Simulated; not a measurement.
# Sb2Na2Ti2O, PBE0: a self-consistent calculation at fixed positions

Program: an electronic-structure code (development build), plane waves with its own PAW datasets. The cell is strained, with displaced atoms. It was generated, and needn't be a real material.

## Input

Lengths are in Å, energies in eV and positions fractional. Keys for the starting density, mixing and convergence are left out.

```yaml
crystal:
  lattice:
    - [-0.016558, 4.100681, -0.018377]
    - [4.102871, -0.016558, 0.035818]
    - [1.971748, 2.078699, -8.454026]
  atoms:
    - { symbol: Sb, position: [0.11887, 0.159095, 0.758558] }
    - { symbol: Sb, position: [0.850804, 0.935306, 0.224201] }
    - { symbol: Na, position: [0.380648, 0.266896, 0.386704] }
    - { symbol: Na, position: [0.6853, 0.710524, 0.626251] }
    - { symbol: Ti, position: [0.540896, 0.046442, 0.997932] }
    - { symbol: Ti, position: [0.037614, 0.462395, 0.001389] }
    - { symbol: O, position: [0.460071, 0.521693, 0.016484] }
kpoints:
  mp_grid: { grid: [3, 3, 1], shift: [0, 0, 0] }
magnetization:
  spin_polarized: false
scf:
  occupations: { method: fermi_dirac }
hamiltonian:
  pseudopotentials: { kind: paw }
  xc: pbe0
basis:
  ecutwfc: 420
```

## Result

The hybrid ran on the mesh above. Its free energy and density were then corrected to a 5×5×2 mesh, by adding the change that a PBE run showed between the two meshes.

- Free energy: -21519.2212 eV per cell, -3074.1745 eV per atom (its zero depends on the PAW datasets)
- Valence electrons: 78
- k-points at the start of the run: 5
- Spin: not polarised

Electrons near each atom are the smooth valence density's integral over a sphere (radii in Å: Sb 1.40, Na 1.40, Ti 1.40, O 0.95). The spheres may overlap, only waves up to 11 Å⁻¹ are summed, and the values aren't ionic charges.

| Atom | Electrons |
|---|---|
| Sb 1 | 13.31 |
| Sb 2 | 13.39 |
| Na 3 | 8.33 |
| Na 4 | 8.29 |
| Ti 5 | 11.16 |
| Ti 6 | 11.52 |
| O 7 | 5.81 |

Long-wave Fourier components of the smooth valence density, as its integral over the cell times exp(-iG·r), in electrons:

| h k l | d, Å | Re | Im |
|---|---|---|---|
| 0 0 1 | 8.462 | 18.6 | 0.11 |
| 0 0 2 | 4.231 | 2.05 | -3.48 |
| 0 1 0 | 4.003 | 8.30 | -9.10 |
| 1 0 1 | 3.993 | 10.6 | 2.43 |
| 1 0 0 | 3.977 | 1.35 | 2.09 |
| 0 1 1 | 3.971 | 2.37 | -7.37 |
| 0 1 -1 | 3.345 | -4.05 | 0.76 |
| 1 0 2 | 3.331 | -3.72 | -5.34 |
| 1 0 -1 | 3.303 | -3.89 | -4.07 |
| 0 1 2 | 3.291 | -2.59 | -0.22 |
| 1 -1 0 | 2.912 | 18.1 | 8.09 |
| 1 1 1 | 2.889 | 21.3 | -1.14 |
| 0 0 3 | 2.821 | 20.8 | -3.13 |
| 1 -1 1 | 2.769 | -16.7 | 9.71 |

This state isn't known to be the ground state.
